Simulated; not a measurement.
# B2Pd6Nd2, PBE: a self-consistent calculation at fixed positions

Program: an electronic-structure code (development build), plane waves with its own PAW datasets. The cell is strained, with displaced atoms. It was generated, and needn't be a real material.

## Input

Lengths are in Å, energies in eV and positions fractional. Keys for the starting density, mixing and convergence are left out.

```yaml
crystal:
  lattice:
    - [4.071093, 0.09626, -4.278916]
    - [0.085034, 4.215087, -0.011226]
    - [4.062479, 0.073808, 4.270302]
  atoms:
    - { symbol: B, position: [0.002546, 0.501367, 0.512826] }
    - { symbol: B, position: [0.516103, 0.517509, 0.003594] }
    - { symbol: Pd, position: [0.255772, 0.510593, 0.748299] }
    - { symbol: Pd, position: [0.761613, 0.488009, 0.251706] }
    - { symbol: Pd, position: [0.996003, 0.009268, 0.510432] }
    - { symbol: Pd, position: [0.50896, 0.001587, 0.992406] }
    - { symbol: Pd, position: [0.241277, 0.51654, 0.244117] }
    - { symbol: Pd, position: [0.748021, 0.501868, 0.742468] }
    - { symbol: Nd, position: [0.994365, 0.992519, 0.992977] }
    - { symbol: Nd, position: [0.502104, 0.994332, 0.497494] }
kpoints:
  mp_grid: { grid: [3, 4, 3], shift: [0.0, 0.5, 0.5] }
magnetization:
  spin_polarized: false
scf:
  occupations: { method: fermi_dirac }
  lower_state_search: "off"
hamiltonian:
  pseudopotentials: { kind: paw }
  xc: pbe
basis:
  ecutwfc: 420
```

## Result

- Free energy: -56811.6528 eV per cell, -5681.1653 eV per atom (its zero depends on the PAW datasets)
- Energy extrapolated to zero smearing: -56811.0287 eV per cell
- Valence electrons: 142
- k-points at the start of the run: 18
- Spin: not polarised

Electrons near each atom are the smooth valence density's integral over a sphere (radii in Å: B 1.15, Pd 1.40, Nd 1.40). The spheres may overlap, only waves up to 11 Å⁻¹ are summed, and the values aren't ionic charges.

| Atom | Electrons |
|---|---|
| B 1 | 3.44 |
| B 2 | 3.34 |
| Pd 3 | 17.71 |
| Pd 4 | 17.74 |
| Pd 5 | 17.66 |
| Pd 6 | 17.65 |
| Pd 7 | 17.55 |
| Pd 8 | 17.70 |
| Nd 9 | 11.71 |
| Nd 10 | 11.69 |

Long-wave Fourier components of the smooth valence density, as its integral over the cell times exp(-iG·r), in electrons:

| h k l | d, Å | Re | Im |
|---|---|---|---|
| 1 0 0 | 5.896 | 1.29 | 2.04 |
| 0 0 1 | 5.885 | -0.49 | 2.25 |
| 1 0 -1 | 4.275 | -14.1 | 1.19 |
| 0 1 0 | 4.212 | -14.1 | 1.57 |
| 1 0 1 | 4.064 | -14.1 | -1.79 |
| 1 1 0 | 3.483 | 1.97 | 0.51 |
| 0 1 1 | 3.469 | -0.15 | 2.47 |
| 0 1 -1 | 3.384 | 1.03 | -0.59 |
| 1 -1 0 | 3.375 | -3.99 | 1.96 |
| 1 1 -1 | 3.008 | -7.49 | 1.45 |
| 1 -1 -1 | 2.993 | -7.40 | -3.79 |
| 1 1 1 | 2.987 | -7.49 | 3.53 |
| 2 0 0 | 2.948 | -7.44 | 0.20 |
| 0 0 2 | 2.943 | -7.66 | -1.89 |

This state isn't known to be the ground state.
